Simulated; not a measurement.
# Al2LuGe2, r2SCAN: a self-consistent calculation at fixed positions

Program: an electronic-structure code (development build), plane waves with its own PAW datasets. The cell is strained, with displaced atoms. It was generated, and needn't be a real material.

## Input

Lengths are in Å, energies in eV and positions fractional. Keys for the starting density, mixing and convergence are left out.

```yaml
crystal:
  lattice:
    - [4.103389, 0.00017, 0.000454]
    - [-2.051547, 3.553893, 0.000179]
    - [0.000721, 0.000745, 6.525457]
  atoms:
    - { symbol: Al, position: [0.314792, 0.694336, 0.612879] }
    - { symbol: Al, position: [0.684163, 0.318618, 0.362859] }
    - { symbol: Lu, position: [0.956449, 0.982844, 0.005738] }
    - { symbol: Ge, position: [0.288496, 0.672107, 0.237462] }
    - { symbol: Ge, position: [0.679512, 0.32928, 0.748801] }
kpoints:
  mp_grid: { grid: [5, 5, 3], shift: [0.0, 0.0, 0.5] }
magnetization:
  spin_polarized: false
scf:
  occupations: { method: fermi_dirac, width: 0.0105 }
  lower_state_search: "off"
hamiltonian:
  pseudopotentials: { kind: paw }
  xc: r2scan
basis:
  ecutwfc: 500
```

## Result

- Free energy: -24431.7411 eV per cell, -4886.3482 eV per atom (its zero depends on the PAW datasets)
- Energy extrapolated to zero smearing: -24431.7403 eV per cell
- Valence electrons: 59
- k-points at the start of the run: 38
- Spin: not polarised

Electrons near each atom are the smooth valence density's integral over a sphere (radii in Å: Al 1.40, Lu 1.40, Ge 1.40). The spheres may overlap, only waves up to 11 Å⁻¹ are summed, and the values aren't ionic charges.

| Atom | Electrons |
|---|---|
| Al 1 | 2.26 |
| Al 2 | 2.33 |
| Lu 3 | 22.90 |
| Ge 4 | 13.49 |
| Ge 5 | 13.38 |

Long-wave Fourier components of the smooth valence density, as its integral over the cell times exp(-iG·r), in electrons:

| h k l | d, Å | Re | Im |
|---|---|---|---|
| 0 0 1 | 6.526 | 20.5 | -1.01 |
| 0 1 0 | 3.554 | 7.87 | 2.09 |
| 1 0 0 | 3.554 | 10.3 | 4.38 |
| 1 -1 0 | 3.554 | 3.02 | 1.55 |
| 0 0 2 | 3.263 | -2.45 | -3.08 |
| 1 0 1 | 3.121 | -0.73 | 1.49 |
| 0 1 1 | 3.121 | 34.3 | 1.92 |
| 1 -1 1 | 3.121 | 31.6 | 4.39 |
| 0 1 -1 | 3.121 | 0.52 | 3.25 |
| 1 -1 -1 | 3.121 | 3.12 | 2.54 |
| 1 0 -1 | 3.121 | 34.8 | 6.49 |
| 1 0 2 | 2.404 | 18.8 | 3.78 |
| 0 1 2 | 2.404 | 23.8 | 1.25 |
| 1 -1 2 | 2.404 | 26.6 | 3.67 |

This state isn't known to be the ground state.
